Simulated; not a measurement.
# La2Se6Y2, a composed functional: a self-consistent calculation at fixed positions

Program: an electronic-structure code (development build), plane waves with its own PAW datasets. The cell is a known structure type with other elements put in, at an estimated volume. It was generated, and needn't be a real material.

## Input

Lengths are in Å, energies in eV and positions fractional. Keys for the starting density, mixing and convergence are left out.

```yaml
crystal:
  lattice:
    - [4.120107, 0.0, 0.0]
    - [2.060053, -6.641309, 0.0]
    - [0.0, 0.0, -10.07507]
  atoms:
    - { symbol: La, position: [0.74759, 0.50482, 0.75] }
    - { symbol: La, position: [0.25241, 0.49518, 0.25] }
    - { symbol: Se, position: [0.0831, 0.8338, 0.75] }
    - { symbol: Se, position: [0.9169, 0.1662, 0.25] }
    - { symbol: "Y", position: [0.0, 0.0, 0.0] }
    - { symbol: "Y", position: [0.0, 0.0, 0.5] }
    - { symbol: Se, position: [0.35719, 0.28562, 0.9393] }
    - { symbol: Se, position: [0.64281, 0.71438, 0.4393] }
    - { symbol: Se, position: [0.64281, 0.71438, 0.0607] }
    - { symbol: Se, position: [0.35719, 0.28562, 0.5607] }
kpoints:
  mp_grid: { grid: [5, 3, 2], shift: [0.0, 0.5, 0.5] }
magnetization:
  spin_polarized: false
scf:
  occupations: { method: fermi_dirac }
  lower_state_search: "off"
hamiltonian:
  pseudopotentials: { kind: paw }
  xc: { exchange: rpw86, correlation: lyp }
basis:
  ecutwfc: 420
```

## Result

- Free energy: -53410.0353 eV per cell, -5341.0035 eV per atom (its zero depends on the PAW datasets)
- Energy extrapolated to zero smearing: -53410.0345 eV per cell
- Valence electrons: 140
- k-points at the start of the run: 8
- Spin: not polarised

Electrons near each atom are the smooth valence density's integral over a sphere (radii in Å: La 1.40, Se 1.40, Y 1.40). The spheres may overlap, only waves up to 11 Å⁻¹ are summed, and the values aren't ionic charges.

| Atom | Electrons |
|---|---|
| La 1 | 8.14 |
| La 2 | 8.14 |
| Se 3 | 15.24 |
| Se 4 | 15.24 |
| Y 5 | 8.85 |
| Y 6 | 8.85 |
| Se 7 | 15.14 |
| Se 8 | 15.14 |
| Se 9 | 15.14 |
| Se 10 | 15.14 |

Long-wave Fourier components of the smooth valence density, as its integral over the cell times exp(-iG·r), in electrons:

| h k l | d, Å | Re | Im |
|---|---|---|---|
| 0 1 0 | 6.641 | 2.79 | 0.00 |
| 0 1 1 | 5.545 | -4.46 | 0.00 |
| 0 1 -1 | 5.545 | 4.46 | 0.00 |
| 0 0 2 | 5.037 | 13.8 | 0.00 |
| 0 1 2 | 4.014 | 4.27 | 0.00 |
| 0 1 -2 | 4.014 | 4.27 | 0.00 |
| 1 0 0 | 3.935 | 3.51 | 0.00 |
| 1 1 0 | 3.935 | 3.51 | 0.00 |
| 1 0 1 | 3.666 | 16.1 | 0.00 |
| 1 0 -1 | 3.666 | -16.1 | 0.00 |
| 1 1 1 | 3.666 | -16.1 | 0.00 |
| 1 1 -1 | 3.666 | 16.1 | 0.00 |
| 0 2 0 | 3.321 | -32.7 | 0.00 |
| 0 2 1 | 3.154 | -26.4 | 0.00 |

This state isn't known to be the ground state.
